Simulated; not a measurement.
# Ca2Sn2Si2O10, LDA: a self-consistent calculation at fixed positions

Program: an electronic-structure code (development build), plane waves with its own PAW datasets. The cell matches entry 9006651 of the Crystallography Open Database, at 0.986 times its volume per atom.

## Input

Lengths are in Å, energies in eV and positions fractional. Keys for the starting density, mixing and convergence are left out.

```yaml
crystal:
  lattice:
    - [-7.12176608, 0.0, 0.0]
    - [-1.3151183, -4.41627124, 3.04195748]
    - [-1.3151183, 4.41627124, 3.04195748]
  atoms:
    - { symbol: Ca, position: [0.75, 0.83732, 0.16268] }
    - { symbol: Ca, position: [0.25, 0.16268, 0.83732] }
    - { symbol: Sn, position: [0.5, 0.5, 0.5] }
    - { symbol: Sn, position: [0.0, 0.5, 0.5] }
    - { symbol: Si, position: [0.25, 0.8181, 0.1819] }
    - { symbol: Si, position: [0.75, 0.1819, 0.8181] }
    - { symbol: O, position: [0.25, 0.4131, 0.5869] }
    - { symbol: O, position: [0.75, 0.5869, 0.4131] }
    - { symbol: O, position: [0.0868, 0.1073, 0.2429] }
    - { symbol: O, position: [0.4132, 0.7571, 0.8927] }
    - { symbol: O, position: [0.9132, 0.8927, 0.7571] }
    - { symbol: O, position: [0.5868, 0.2429, 0.1073] }
    - { symbol: O, position: [0.6282, 0.16875, 0.59325] }
    - { symbol: O, position: [0.8718, 0.40675, 0.83125] }
    - { symbol: O, position: [0.3718, 0.83125, 0.40675] }
    - { symbol: O, position: [0.1282, 0.59325, 0.16875] }
kpoints:
  mp_grid: { grid: [3, 4, 4], shift: [0.5, 0.5, 0.5] }
magnetization:
  spin_polarized: false
scf:
  occupations: { method: fermi_dirac }
  lower_state_search: "off"
hamiltonian:
  pseudopotentials: { kind: paw }
  xc: lda
basis:
  ecutwfc: 420
```

## Result

- Free energy: -22090.6251 eV per cell, -1380.6641 eV per atom (its zero depends on the PAW datasets)
- Energy extrapolated to zero smearing: -22090.6251 eV per cell
- Valence electrons: 116
- k-points at the start of the run: 16
- Spin: not polarised

Electrons near each atom are the smooth valence density's integral over a sphere (radii in Å: Ca 1.40, Sn 1.40, Si 1.40, O 0.95). The spheres may overlap, only waves up to 11 Å⁻¹ are summed, and the values aren't ionic charges.

| Atom | Electrons |
|---|---|
| Ca 1 | 8.60 |
| Ca 2 | 8.60 |
| Sn 3 | 12.96 |
| Sn 4 | 12.96 |
| Si 5 | 6.95 |
| Si 6 | 6.95 |
| O 7 | 5.81 |
| O 8 | 5.81 |
| O 9 | 5.83 |
| O 10 | 5.83 |
| O 11 | 5.83 |
| O 12 | 5.83 |
| O 13 | 5.80 |
| O 14 | 5.80 |
| O 15 | 5.80 |
| O 16 | 5.80 |

Long-wave Fourier components of the smooth valence density, as its integral over the cell times exp(-iG·r), in electrons:

| h k l | d, Å | Re | Im |
|---|---|---|---|
| 0 0 1 | 5.010 | -16.1 | 0.00 |
| 0 1 0 | 5.010 | -16.1 | 0.00 |
| 1 0 1 | 4.807 | 4.44 | 0.00 |
| 1 1 0 | 4.807 | -4.44 | 0.00 |
| 0 1 -1 | 4.416 | 11.5 | 0.00 |
| 1 1 -1 | 3.659 | 0.85 | 0.00 |
| 1 -1 1 | 3.659 | -0.85 | 0.00 |
| 1 0 -1 | 3.467 | 1.32 | 0.00 |
| 1 -1 0 | 3.467 | -1.32 | 0.00 |
| 2 0 1 | 3.270 | -29.2 | 0.00 |
| 2 1 0 | 3.270 | -29.2 | 0.00 |
| 2 0 0 | 3.268 | 1.13 | 0.00 |
| 0 1 1 | 3.042 | 29.3 | 0.00 |
| 2 1 1 | 2.865 | -5.82 | 0.00 |

This state isn't known to be the ground state.
